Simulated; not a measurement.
# MgO, r2SCAN: a self-consistent calculation at fixed positions

Program: an electronic-structure code (development build), plane waves with its own PAW datasets. The cell is a known structure type with other elements put in, at an estimated volume. It was generated, and needn't be a real material.

## Input

Lengths are in Å, energies in eV and positions fractional. Keys for the starting density, mixing and convergence are left out.

```yaml
crystal:
  lattice:
    - [0.0, 2.148395, 2.148395]
    - [2.148395, 0.0, 2.148395]
    - [2.148395, 2.148395, 0.0]
  atoms:
    - { symbol: Mg, position: [0.0, 0.0, 0.0] }
    - { symbol: O, position: [0.5, 0.5, 0.5] }
kpoints:
  mp_grid: { grid: [7, 7, 7], shift: [0.0, 0.0, 0.0] }
magnetization:
  spin_polarized: false
scf:
  occupations: { method: cold, width: 0.0191 }
  lower_state_search: "off"
hamiltonian:
  pseudopotentials: { kind: paw }
  xc: r2scan
basis:
  ecutwfc: 500
```

## Result

- Free energy: -2498.2956 eV per cell, -1249.1478 eV per atom (its zero depends on the PAW datasets)
- Energy extrapolated to zero smearing: -2498.2956 eV per cell
- Valence electrons: 16
- k-points at the start of the run: 20
- Spin: not polarised

Electrons near each atom are the smooth valence density's integral over a sphere (radii in Å: Mg 1.40, O 0.95). The spheres may overlap, only waves up to 11 Å⁻¹ are summed, and the values aren't ionic charges.

| Atom | Electrons |
|---|---|
| Mg 1 | 9.50 |
| O 2 | 5.80 |

Long-wave Fourier components of the smooth valence density, as its integral over the cell times exp(-iG·r), in electrons:

| h k l | d, Å | Re | Im |
|---|---|---|---|
| 0 0 1 | 2.481 | 2.55 | 0.00 |
| 0 1 0 | 2.481 | 2.55 | 0.00 |
| 1 0 0 | 2.481 | 2.55 | 0.00 |
| 1 1 1 | 2.481 | 2.55 | 0.00 |
| 0 1 1 | 2.148 | 9.41 | 0.00 |
| 1 0 1 | 2.148 | 9.41 | 0.00 |
| 1 1 0 | 2.148 | 9.41 | 0.00 |
| 0 1 -1 | 1.519 | 6.46 | 0.00 |
| 1 0 -1 | 1.519 | 6.46 | 0.00 |
| 1 1 2 | 1.519 | 6.46 | 0.00 |
| 1 2 1 | 1.519 | 6.46 | 0.00 |
| 1 -1 0 | 1.519 | 6.46 | 0.00 |
| 2 1 1 | 1.519 | 6.46 | 0.00 |
| 0 1 2 | 1.296 | 2.67 | 0.00 |

This state isn't known to be the ground state.
